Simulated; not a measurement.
# Th2Se4, revPBE with spin-orbit coupling: a self-consistent calculation at fixed positions

Program: an electronic-structure code (development build), plane waves with its own PAW datasets. The cell is a known structure type with other elements put in, at an estimated volume. It was generated, and needn't be a real material.

## Input

Lengths are in Å, energies in eV and positions fractional. Keys for the starting density, mixing and convergence are left out.

```yaml
crystal:
  lattice:
    - [4.251373, 0.0, 0.0]
    - [0.0, 4.251373, 0.0]
    - [0.0, 0.0, 8.58469]
  atoms:
    - { symbol: Th, position: [0.0, 0.0, 0.018] }
    - { symbol: Th, position: [0.5, 0.5, 0.482] }
    - { symbol: Se, position: [0.0, 0.0, 0.385] }
    - { symbol: Se, position: [0.5, 0.5, 0.115] }
    - { symbol: Se, position: [0.5, 0.0, 0.75] }
    - { symbol: Se, position: [0.0, 0.5, 0.75] }
kpoints:
  mp_grid: { grid: [4, 4, 2], shift: [0.5, 0.5, 0.0] }
magnetization:
  noncollinear: true
  spin_orbit: true
scf:
  occupations: { method: fermi_dirac }
hamiltonian:
  pseudopotentials: { kind: paw_fr }
  xc: revpbe
basis:
  ecutwfc: 420
```

## Result

- Free energy: -48542.6933 eV per cell, -8090.4489 eV per atom (its zero depends on the PAW datasets)
- Energy extrapolated to zero smearing: -48542.6553 eV per cell
- Valence electrons: 88
- k-points at the start of the run: 6
- Spin: spinor wavefunctions, with every site's spin moment under 0.01 μB

Electrons near each atom are the smooth valence density's integral over a sphere (radii in Å: Th 1.40, Se 1.40). The spheres may overlap, only waves up to 11 Å⁻¹ are summed, and the values aren't ionic charges.

| Atom | Electrons |
|---|---|
| Th 1 | 8.47 |
| Th 2 | 8.47 |
| Se 3 | 15.13 |
| Se 4 | 15.13 |
| Se 5 | 15.04 |
| Se 6 | 15.04 |

Long-wave Fourier components of the smooth valence density, as the integral over the cell of the density times exp(-iG·r), in electrons:

| h k l | d, Å | Re | Im |
|---|---|---|---|
| 0 0 1 | 8.585 | 0.00 | 8.03 |
| 0 0 2 | 4.292 | -10.2 | 0.00 |
| 0 1 1 | 3.810 | -7.47 | 0.00 |
| 0 1 -1 | 3.810 | -7.47 | 0.00 |
| 1 0 1 | 3.810 | -7.47 | 0.00 |
| 1 0 -1 | 3.810 | -7.47 | 0.00 |
| 0 1 2 | 3.021 | 0.00 | 20.1 |
| 0 1 -2 | 3.021 | 0.00 | -20.1 |
| 1 0 2 | 3.021 | 0.00 | 20.1 |
| 1 0 -2 | 3.021 | 0.00 | -20.1 |
| 1 1 0 | 3.006 | 7.64 | 0.00 |
| 1 -1 0 | 3.006 | 7.64 | 0.00 |
| 0 0 3 | 2.862 | 0.00 | -40.8 |
| 1 1 1 | 2.837 | 0.00 | -35.6 |

This state isn't known to be the ground state.
